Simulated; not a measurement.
# Ni5PdSn2, PBE: a self-consistent calculation at fixed positions

Program: an electronic-structure code (development build), plane waves with its own PAW datasets. The cell is a crystal's, with a point defect. It was generated, and needn't be a real material.

## Input

Lengths are in Å, energies in eV and positions fractional. Keys for the starting density, mixing and convergence are left out.

```yaml
crystal:
  lattice:
    - [5.421748, -0.009242, -0.007124]
    - [-0.007717, 4.492732, 0.004496]
    - [-0.006258, 0.00473, 4.748602]
  atoms:
    - { symbol: Ni, position: [0.261427, 0.024053, 0.168826] }
    - { symbol: Ni, position: [0.741328, 0.016349, 0.141113] }
    - { symbol: Ni, position: [0.732428, 0.504002, 0.827869] }
    - { symbol: Pd, position: [0.248622, 0.500791, 0.84947] }
    - { symbol: Ni, position: [0.011556, 0.489257, 0.360962] }
    - { symbol: Ni, position: [0.502565, 0.002686, 0.659095] }
    - { symbol: Sn, position: [0.007354, 0.025593, 0.643484] }
    - { symbol: Sn, position: [0.49648, 0.521073, 0.316925] }
kpoints:
  mp_grid: { grid: [4, 4, 4], shift: [0.5, 0.5, 0.0] }
magnetization:
  spin_polarized: false
scf:
  occupations: { method: fermi_dirac }
  lower_state_search: "off"
hamiltonian:
  pseudopotentials: { kind: paw }
  xc: pbe
basis:
  ecutwfc: 420
```

## Result

- Free energy: -48220.8232 eV per cell, -6027.6029 eV per atom (its zero depends on the PAW datasets)
- Energy extrapolated to zero smearing: -48220.7060 eV per cell
- Valence electrons: 136
- k-points at the start of the run: 32
- Spin: not polarised

Electrons near each atom are the smooth valence density's integral over a sphere (radii in Å: Ni 1.38, Pd 1.40, Sn 1.40). The spheres may overlap, only waves up to 11 Å⁻¹ are summed, and the values aren't ionic charges.

| Atom | Electrons |
|---|---|
| Ni 1 | 17.64 |
| Ni 2 | 17.52 |
| Ni 3 | 17.57 |
| Pd 4 | 17.48 |
| Ni 5 | 17.64 |
| Ni 6 | 17.60 |
| Sn 7 | 12.41 |
| Sn 8 | 12.46 |

Long-wave Fourier components of the smooth valence density, as its integral over the cell times exp(-iG·r), in electrons:

| h k l | d, Å | Re | Im |
|---|---|---|---|
| 1 0 0 | 5.422 | -3.79 | -1.02 |
| 0 0 1 | 4.749 | 4.05 | -0.28 |
| 0 1 0 | 4.493 | 0.80 | -5.16 |
| 1 0 -1 | 3.577 | -0.65 | 9.76 |
| 1 0 1 | 3.567 | -9.68 | -5.38 |
| 1 -1 0 | 3.465 | -10.2 | 2.87 |
| 1 1 0 | 3.454 | -12.4 | -3.55 |
| 0 1 1 | 3.267 | -0.33 | -8.94 |
| 0 1 -1 | 3.260 | 3.17 | 7.71 |
| 1 -1 -1 | 2.803 | 4.64 | -0.21 |
| 1 -1 1 | 2.795 | 10.7 | 0.03 |
| 1 1 -1 | 2.793 | 5.53 | 2.41 |
| 1 1 1 | 2.793 | 9.09 | 4.35 |
| 2 0 0 | 2.711 | -8.36 | -5.23 |

This state isn't known to be the ground state.
